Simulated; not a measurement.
# CrP, PBE: a self-consistent calculation at fixed positions

Program: an electronic-structure code (development build), plane waves with its own PAW datasets. The cell is a known structure type with other elements put in, at an estimated volume. It was generated, and needn't be a real material.

## Input

Lengths are in Å, energies in eV and positions fractional. Keys for the starting density, mixing and convergence are left out.

```yaml
crystal:
  lattice:
    - [0.0, 2.55518, 2.55518]
    - [2.55518, 0.0, 2.55518]
    - [2.55518, 2.55518, 0.0]
  atoms:
    - { symbol: Cr, position: [0.5, 0.5, 0.5] }
    - { symbol: P, position: [0.0, 0.0, 0.0] }
kpoints:
  mp_grid: { grid: [6, 6, 6], shift: [0.0, 0.0, 0.0] }
magnetization:
  spin_polarized: false
scf:
  occupations: { method: fermi_dirac, width: 0.0164 }
  lower_state_search: "off"
hamiltonian:
  pseudopotentials: { kind: paw }
  xc: pbe
basis:
  ecutwfc: 420
```

## Result

- Free energy: -4132.6914 eV per cell, -2066.3457 eV per atom (its zero depends on the PAW datasets)
- Energy extrapolated to zero smearing: -4132.6879 eV per cell
- Valence electrons: 19
- k-points at the start of the run: 16
- Spin: not polarised

Electrons near each atom are the smooth valence density's integral over a sphere (radii in Å: Cr 1.40, P 1.39). The spheres may overlap, only waves up to 11 Å⁻¹ are summed, and the values aren't ionic charges.

| Atom | Electrons |
|---|---|
| Cr 1 | 13.16 |
| P 2 | 4.53 |

Long-wave Fourier components of the smooth valence density, as the integral over the cell of the density times exp(-iG·r), in electrons:

| h k l | d, Å | Re | Im |
|---|---|---|---|
| 0 0 1 | 2.950 | -7.54 | 0.00 |
| 0 1 0 | 2.950 | -7.54 | 0.00 |
| 1 0 0 | 2.950 | -7.54 | 0.00 |
| 1 1 1 | 2.950 | -7.54 | 0.00 |
| 0 1 1 | 2.555 | 9.37 | 0.00 |
| 1 0 1 | 2.555 | 9.37 | 0.00 |
| 1 1 0 | 2.555 | 9.37 | 0.00 |
| 0 1 -1 | 1.807 | 5.95 | 0.00 |
| 1 0 -1 | 1.807 | 5.95 | 0.00 |
| 1 1 2 | 1.807 | 5.95 | 0.00 |
| 1 2 1 | 1.807 | 5.95 | 0.00 |
| 1 -1 0 | 1.807 | 5.95 | 0.00 |
| 2 1 1 | 1.807 | 5.95 | 0.00 |
| 0 1 2 | 1.541 | -4.89 | 0.00 |

This state isn't known to be the ground state. Spin polarisation was switched off, and a magnetic state may lie much lower.
